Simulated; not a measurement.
# Er2Cr2O8, PBE: a self-consistent calculation at fixed positions

Program: an electronic-structure code (development build), plane waves with its own PAW datasets. The cell matches entry 1008140 of the Crystallography Open Database, at 1.013 times its volume per atom.

## Input

Lengths are in Å, energies in eV and positions fractional. Keys for the starting density, mixing and convergence are left out.

```yaml
crystal:
  lattice:
    - [-3.561661, 3.561661, 3.128317]
    - [3.561661, -3.561661, 3.128317]
    - [3.561661, 3.561661, -3.128317]
  atoms:
    - { symbol: Er, position: [0.0, 0.0, 0.0] }
    - { symbol: Er, position: [0.75, 0.25, 0.5] }
    - { symbol: Cr, position: [0.5, 0.5, 0.0] }
    - { symbol: Cr, position: [0.25, 0.75, 0.5] }
    - { symbol: O, position: [0.514, 0.332, 0.182] }
    - { symbol: O, position: [0.082, 0.4, 0.318] }
    - { symbol: O, position: [0.15, 0.332, 0.818] }
    - { symbol: O, position: [0.082, 0.764, 0.682] }
    - { symbol: O, position: [0.236, 0.918, 0.318] }
    - { symbol: O, position: [0.668, 0.486, 0.818] }
    - { symbol: O, position: [0.6, 0.918, 0.682] }
    - { symbol: O, position: [0.668, 0.85, 0.182] }
kpoints:
  mp_grid: { grid: [4, 4, 4], shift: [0.5, 0.5, 0.5] }
magnetization:
  spin_polarized: false
scf:
  occupations: { method: fermi_dirac }
  lower_state_search: "off"
hamiltonian:
  pseudopotentials: { kind: paw }
  xc: pbe
basis:
  ecutwfc: 420
```

## Result

- Free energy: -35477.4136 eV per cell, -2956.4511 eV per atom (its zero depends on the PAW datasets)
- Energy extrapolated to zero smearing: -35476.8162 eV per cell
- Valence electrons: 120
- k-points at the start of the run: 11
- Spin: not polarised

Electrons near each atom are the smooth valence density's integral over a sphere (radii in Å: Er 1.40, Cr 1.40, O 0.95). The spheres may overlap, only waves up to 11 Å⁻¹ are summed, and the values aren't ionic charges.

| Atom | Electrons |
|---|---|
| Er 1 | 20.03 |
| Er 2 | 20.03 |
| Cr 3 | 16.55 |
| Cr 4 | 16.55 |
| O 5 | 5.73 |
| O 6 | 5.73 |
| O 7 | 5.73 |
| O 8 | 5.73 |
| O 9 | 5.73 |
| O 10 | 5.73 |
| O 11 | 5.73 |
| O 12 | 5.73 |

Long-wave Fourier components of the smooth valence density, as its integral over the cell times exp(-iG·r), in electrons:

| h k l | d, Å | Re | Im |
|---|---|---|---|
| 1 0 0 | 4.701 | 4.55 | 4.55 |
| 0 1 0 | 4.701 | 4.55 | -4.55 |
| 0 1 -1 | 4.701 | 4.55 | 4.55 |
| 1 0 -1 | 4.701 | 4.55 | -4.55 |
| 1 -1 1 | 3.562 | 58.9 | 0.00 |
| 1 -1 -1 | 3.562 | 58.9 | 0.00 |
| 0 1 -2 | 2.839 | -1.82 | 1.82 |
| 1 0 1 | 2.839 | -1.82 | 1.82 |
| 1 0 -2 | 2.839 | -1.82 | -1.82 |
| 0 1 1 | 2.839 | -1.82 | -1.82 |
| 1 -2 0 | 2.839 | -1.82 | 1.82 |
| 1 -2 1 | 2.839 | -1.82 | -1.82 |
| 2 -1 0 | 2.839 | -1.82 | 1.82 |
| 2 -1 -1 | 2.839 | -1.82 | -1.82 |

This state isn't known to be the ground state.
